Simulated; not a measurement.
# Cu2CaS2Se, r2SCAN: a self-consistent calculation at fixed positions

Program: an electronic-structure code (development build), plane waves with its own PAW datasets. The cell is a crystal's, with a point defect. It was generated, and needn't be a real material.

## Input

Lengths are in Å, energies in eV and positions fractional. Keys for the starting density, mixing and convergence are left out.

```yaml
crystal:
  lattice:
    - [2.122451, 3.678643, -0.007785]
    - [-2.104553, 3.66831, -0.002513]
    - [-0.008728, -0.009843, 7.054696]
  atoms:
    - { symbol: Cu, position: [0.333405, 0.342557, 0.385977] }
    - { symbol: Cu, position: [0.637205, 0.698177, 0.621399] }
    - { symbol: Ca, position: [0.992082, 0.992634, 0.000913] }
    - { symbol: S, position: [0.346981, 0.326078, 0.749736] }
    - { symbol: S, position: [0.644612, 0.668752, 0.250609] }
    - { symbol: Se, position: [0.94977, 0.036408, 0.490939] }
kpoints:
  mp_grid: { grid: [5, 5, 3], shift: [0.5, 0.0, 0.5] }
magnetization:
  spin_polarized: false
scf:
  occupations: { method: fermi_dirac, width: 0.0108 }
  lower_state_search: "off"
hamiltonian:
  pseudopotentials: { kind: paw }
  xc: r2scan
total_charge: 1
basis:
  ecutwfc: 500
```

## Result

- Free energy: -22386.1400 eV per cell, -3731.0233 eV per atom (its zero depends on the PAW datasets)
- Energy extrapolated to zero smearing: -22386.1391 eV per cell
- Valence electrons: 75
- k-points at the start of the run: 38
- Spin: not polarised

Electrons near each atom are the smooth valence density's integral over a sphere (radii in Å: Cu 1.40, Ca 1.40, S 1.32, Se 1.40). The spheres may overlap, only waves up to 11 Å⁻¹ are summed, and the values aren't ionic charges.

| Atom | Electrons |
|---|---|
| Cu 1 | 18.41 |
| Cu 2 | 18.36 |
| Ca 3 | 8.27 |
| S 4 | 5.22 |
| S 5 | 5.21 |
| Se 6 | 15.03 |

Long-wave Fourier components of the smooth valence density, as its integral over the cell times exp(-iG·r), in electrons:

| h k l | d, Å | Re | Im |
|---|---|---|---|
| 0 0 1 | 7.055 | -32.6 | -0.27 |
| 1 1 0 | 3.673 | 0.49 | 2.08 |
| 1 0 0 | 3.672 | -4.26 | 2.32 |
| 0 1 0 | 3.656 | 1.31 | -0.75 |
| 0 0 2 | 3.527 | 14.3 | 1.16 |
| 1 1 -1 | 3.262 | -7.19 | 0.60 |
| 1 0 -1 | 3.262 | 19.3 | 0.66 |
| 1 1 1 | 3.255 | 17.7 | -3.01 |
| 1 0 1 | 3.252 | -3.62 | -4.00 |
| 0 1 1 | 3.247 | -8.46 | 3.51 |
| 0 1 -1 | 3.245 | 17.5 | 0.50 |
| 1 0 -2 | 2.548 | -6.50 | -0.86 |
| 1 1 -2 | 2.548 | 38.2 | 0.55 |
| 1 1 2 | 2.541 | -8.75 | 4.42 |

This state isn't known to be the ground state.
